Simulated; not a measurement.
# Be8Ta4, a composed functional: a self-consistent calculation at fixed positions

Program: an electronic-structure code (development build), plane waves with its own PAW datasets. The cell is a known structure type with other elements put in, then strained and with its atoms displaced. It was generated, and needn't be a real material.

## Input

Lengths are in Å, energies in eV and positions fractional. Keys for the starting density, mixing and convergence are left out.

```yaml
crystal:
  lattice:
    - [4.657745, -0.003239, 0.001597]
    - [-2.331677, 3.841821, -0.082915]
    - [0.002599, -0.154276, 7.254681]
  atoms:
    - { symbol: Be, position: [0.855407, 0.698782, 0.265434] }
    - { symbol: Be, position: [0.1802, 0.853068, 0.777391] }
    - { symbol: Be, position: [0.367652, 0.226857, 0.260516] }
    - { symbol: Be, position: [0.191671, 0.327457, 0.730579] }
    - { symbol: Be, position: [0.8029, 0.104575, 0.234297] }
    - { symbol: Be, position: [0.66301, 0.863394, 0.760337] }
    - { symbol: Be, position: [0.033785, 0.980817, 0.985364] }
    - { symbol: Be, position: [0.961079, 0.976615, 0.487901] }
    - { symbol: Ta, position: [0.30431, 0.66812, 0.054284] }
    - { symbol: Ta, position: [0.612945, 0.295764, 0.567684] }
    - { symbol: Ta, position: [0.369048, 0.659165, 0.436138] }
    - { symbol: Ta, position: [0.634126, 0.305172, 0.925887] }
kpoints:
  mp_grid: { grid: [5, 5, 3], shift: [0.0, 0.5, 0.5] }
magnetization:
  spin_polarized: false
scf:
  occupations: { method: methfessel_paxton, width: 0.2654 }
  lower_state_search: "off"
hamiltonian:
  pseudopotentials: { kind: paw }
  xc:
    exchange: { pbe: { weight: 1.0, kappa: 0.462, mu: 0.1202 } }
    correlation: pbe
basis:
  ecutwfc: 420
```

## Result

- Free energy: -39840.4570 eV per cell, -3320.0381 eV per atom (its zero depends on the PAW datasets)
- Energy extrapolated to zero smearing: -39840.4591 eV per cell
- Valence electrons: 68
- k-points at the start of the run: 38
- Spin: not polarised

Electrons near each atom are the smooth valence density's integral over a sphere (radii in Å: Be 1.31, Ta 1.40). The spheres may overlap, only waves up to 11 Å⁻¹ are summed, and the values aren't ionic charges.

| Atom | Electrons |
|---|---|
| Be 1 | 2.45 |
| Be 2 | 2.73 |
| Be 3 | 2.48 |
| Be 4 | 2.50 |
| Be 5 | 2.38 |
| Be 6 | 2.49 |
| Be 7 | 2.57 |
| Be 8 | 2.51 |
| Ta 9 | 11.56 |
| Ta 10 | 11.65 |
| Ta 11 | 11.65 |
| Ta 12 | 11.69 |

Long-wave Fourier components of the smooth valence density, as its integral over the cell times exp(-iG·r), in electrons:

| h k l | d, Å | Re | Im |
|---|---|---|---|
| 0 0 1 | 7.250 | 0.15 | 1.58 |
| 1 -1 0 | 3.984 | -12.0 | -0.70 |
| 1 0 0 | 3.979 | -18.7 | -2.42 |
| 0 1 0 | 3.838 | -10.4 | -1.28 |
| 0 0 2 | 3.625 | 18.3 | 1.89 |
| 1 -1 1 | 3.526 | 5.89 | -2.37 |
| 1 0 -1 | 3.521 | 10.8 | 0.37 |
| 1 -1 -1 | 3.459 | -13.4 | -0.59 |
| 1 0 1 | 3.457 | -4.29 | -3.31 |
| 0 1 -1 | 3.453 | -9.72 | -0.23 |
| 0 1 1 | 3.333 | 9.89 | 1.76 |
| 1 -1 2 | 2.712 | -7.49 | 1.62 |
| 1 0 -2 | 2.709 | -7.73 | -0.85 |
| 0 1 -2 | 2.693 | -5.65 | 1.02 |

This state isn't known to be the ground state.
